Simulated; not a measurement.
# K7F8, r2SCAN: a self-consistent calculation at fixed positions

Program: an electronic-structure code (development build), plane waves with its own PAW datasets. The cell is a crystal's, with a point defect. It was generated, and needn't be a real material.

## Input

Lengths are in Å, energies in eV and positions fractional. Keys for the starting density, mixing and convergence are left out.

```yaml
crystal:
  lattice:
    - [0.0, 5.32851622, 5.32851622]
    - [5.32851622, 0.0, 5.32851622]
    - [5.32851622, 5.32851622, 0.0]
  atoms:
    - { symbol: K, position: [0.0, 0.0, 0.5] }
    - { symbol: K, position: [0.0, 0.5, 0.0] }
    - { symbol: K, position: [0.0, 0.5, 0.5] }
    - { symbol: K, position: [0.5, 0.0, 0.0] }
    - { symbol: K, position: [0.5, 0.0, 0.5] }
    - { symbol: K, position: [0.5, 0.5, 0.0] }
    - { symbol: K, position: [0.5, 0.5, 0.5] }
    - { symbol: F, position: [0.25, 0.25, 0.25] }
    - { symbol: F, position: [0.25, 0.25, 0.75], spin: 0.1667 }
    - { symbol: F, position: [0.25, 0.75, 0.25], spin: 0.1667 }
    - { symbol: F, position: [0.25, 0.75, 0.75], spin: 0.1667 }
    - { symbol: F, position: [0.75, 0.25, 0.25], spin: 0.1667 }
    - { symbol: F, position: [0.75, 0.25, 0.75], spin: 0.1667 }
    - { symbol: F, position: [0.75, 0.75, 0.25], spin: 0.1667 }
    - { symbol: F, position: [0.75, 0.75, 0.75] }
kpoints:
  mp_grid: { grid: [3, 3, 3], shift: [0.0, 0.0, 0.0] }
magnetization:
  spin_polarized: true
scf:
  occupations: { method: fermi_dirac }
hamiltonian:
  pseudopotentials: { kind: paw }
  xc: r2scan
basis:
  ecutwfc: 500
```

## Result

- Free energy: -17292.4103 eV per cell, -1152.8274 eV per atom (its zero depends on the PAW datasets)
- Energy extrapolated to zero smearing: -17292.2383 eV per cell
- Valence electrons: 119
- k-points at the start of the run: 4
- Spin: collinear
- Total spin moment of the cell: about 0.8 μB

Electrons near each atom are the smooth valence density's integral over a sphere (radii in Å: K 1.40, F 0.96). The spheres may overlap, only waves up to 11 Å⁻¹ are summed, and the values aren't ionic charges. The spin moments are the program's own, from other spheres that don't overlap.

| Atom | Electrons | Spin moment, μB |
|---|---|---|
| K 1 | 7.86 | 0.00 |
| K 2 | 7.86 | 0.00 |
| K 3 | 7.86 | 0.00 |
| K 4 | 7.86 | 0.00 |
| K 5 | 7.86 | 0.00 |
| K 6 | 7.86 | 0.00 |
| K 7 | 7.86 | 0.01 |
| F 8 | 6.71 | 0.00 |
| F 9 | 6.66 | 0.14 |
| F 10 | 6.66 | 0.14 |
| F 11 | 6.66 | 0.14 |
| F 12 | 6.66 | 0.14 |
| F 13 | 6.66 | 0.14 |
| F 14 | 6.66 | 0.14 |
| F 15 | 6.71 | 0.00 |

Long-wave Fourier components of the smooth valence density, as its integral over the cell times exp(-iG·r), in electrons:

| h k l | d, Å | Re | Im |
|---|---|---|---|
| 0 0 1 | 6.153 | -7.41 | 0.00 |
| 0 1 0 | 6.153 | -7.41 | 0.00 |
| 1 0 0 | 6.153 | -7.41 | 0.00 |
| 1 1 1 | 6.153 | -7.41 | 0.00 |
| 0 1 1 | 5.329 | -7.15 | 0.00 |
| 1 0 1 | 5.329 | -7.15 | 0.00 |
| 1 1 0 | 5.329 | -7.15 | 0.00 |
| 0 1 -1 | 3.768 | -5.95 | 0.00 |
| 1 0 -1 | 3.768 | -5.95 | 0.00 |
| 1 1 2 | 3.768 | -5.95 | 0.00 |
| 1 2 1 | 3.768 | -5.95 | 0.00 |
| 1 -1 0 | 3.768 | -5.95 | 0.00 |
| 2 1 1 | 3.768 | -5.95 | 0.00 |
| 0 1 2 | 3.213 | -5.36 | 0.00 |

This state isn't known to be the ground state.
